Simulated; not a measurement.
# Os2Nb2O8, r2SCAN: a self-consistent calculation at fixed positions

Program: an electronic-structure code (development build), plane waves with its own PAW datasets. The cell is a known structure type with other elements put in, at an estimated volume. It was generated, and needn't be a real material.

## Input

Lengths are in Å, energies in eV and positions fractional. Keys for the starting density, mixing and convergence are left out.

```yaml
crystal:
  lattice:
    - [0.0, 3.84028073, 0.0]
    - [6.26706162, -1.92014087, 0.0]
    - [2.02276154, 0.0, -6.376547]
  atoms:
    - { symbol: Os, position: [0.1947, 0.3894, 0.2012] }
    - { symbol: Os, position: [0.8053, 0.6106, 0.7988] }
    - { symbol: Nb, position: [0.1023, 0.2046, 0.7709] }
    - { symbol: Nb, position: [0.8977, 0.7954, 0.2291] }
    - { symbol: O, position: [0.262, 0.524, 0.854] }
    - { symbol: O, position: [0.738, 0.476, 0.146] }
    - { symbol: O, position: [0.362, 0.724, 0.201] }
    - { symbol: O, position: [0.638, 0.276, 0.799] }
    - { symbol: O, position: [0.058, 0.116, 0.131] }
    - { symbol: O, position: [0.942, 0.884, 0.869] }
    - { symbol: O, position: [0.135, 0.27, 0.489] }
    - { symbol: O, position: [0.865, 0.73, 0.511] }
kpoints:
  mp_grid: { grid: [5, 3, 3], shift: [0.5, 0.5, 0.0] }
magnetization:
  spin_polarized: false
scf:
  occupations: { method: fermi_dirac }
  lower_state_search: "off"
hamiltonian:
  pseudopotentials: { kind: paw }
  xc: r2scan
basis:
  ecutwfc: 500
```

## Result

- Free energy: -36471.6063 eV per cell, -3039.3005 eV per atom (its zero depends on the PAW datasets)
- Energy extrapolated to zero smearing: -36471.4842 eV per cell
- Valence electrons: 106
- k-points at the start of the run: 23
- Spin: not polarised

Electrons near each atom are the smooth valence density's integral over a sphere (radii in Å: Os 1.40, Nb 1.40, O 0.95). The spheres may overlap, only waves up to 11 Å⁻¹ are summed, and the values aren't ionic charges.

| Atom | Electrons |
|---|---|
| Os 1 | 15.54 |
| Os 2 | 15.54 |
| Nb 3 | 12.11 |
| Nb 4 | 12.11 |
| O 5 | 5.82 |
| O 6 | 5.82 |
| O 7 | 5.84 |
| O 8 | 5.84 |
| O 9 | 5.86 |
| O 10 | 5.86 |
| O 11 | 5.89 |
| O 12 | 5.89 |

Long-wave Fourier components of the smooth valence density, as its integral over the cell times exp(-iG·r), in electrons:

| h k l | d, Å | Re | Im |
|---|---|---|---|
| 0 0 1 | 6.377 | 17.8 | 0.00 |
| 0 1 0 | 5.974 | -20.7 | 0.00 |
| 0 1 1 | 5.217 | 0.75 | 0.00 |
| 0 1 -1 | 3.821 | -9.60 | 0.00 |
| 1 0 0 | 3.656 | 28.6 | 0.00 |
| 1 -1 0 | 3.656 | 28.6 | 0.00 |
| 1 0 1 | 3.307 | -10.4 | 0.00 |
| 1 -1 -1 | 3.307 | -10.4 | 0.00 |
| 0 1 2 | 3.251 | 5.65 | 0.00 |
| 0 0 2 | 3.188 | -30.6 | 0.00 |
| 0 2 1 | 3.087 | 29.1 | 0.00 |
| 1 0 -1 | 3.052 | 11.5 | 0.00 |
| 1 -1 1 | 3.052 | 11.5 | 0.00 |
| 0 2 0 | 2.987 | -15.6 | 0.00 |

This state isn't known to be the ground state.
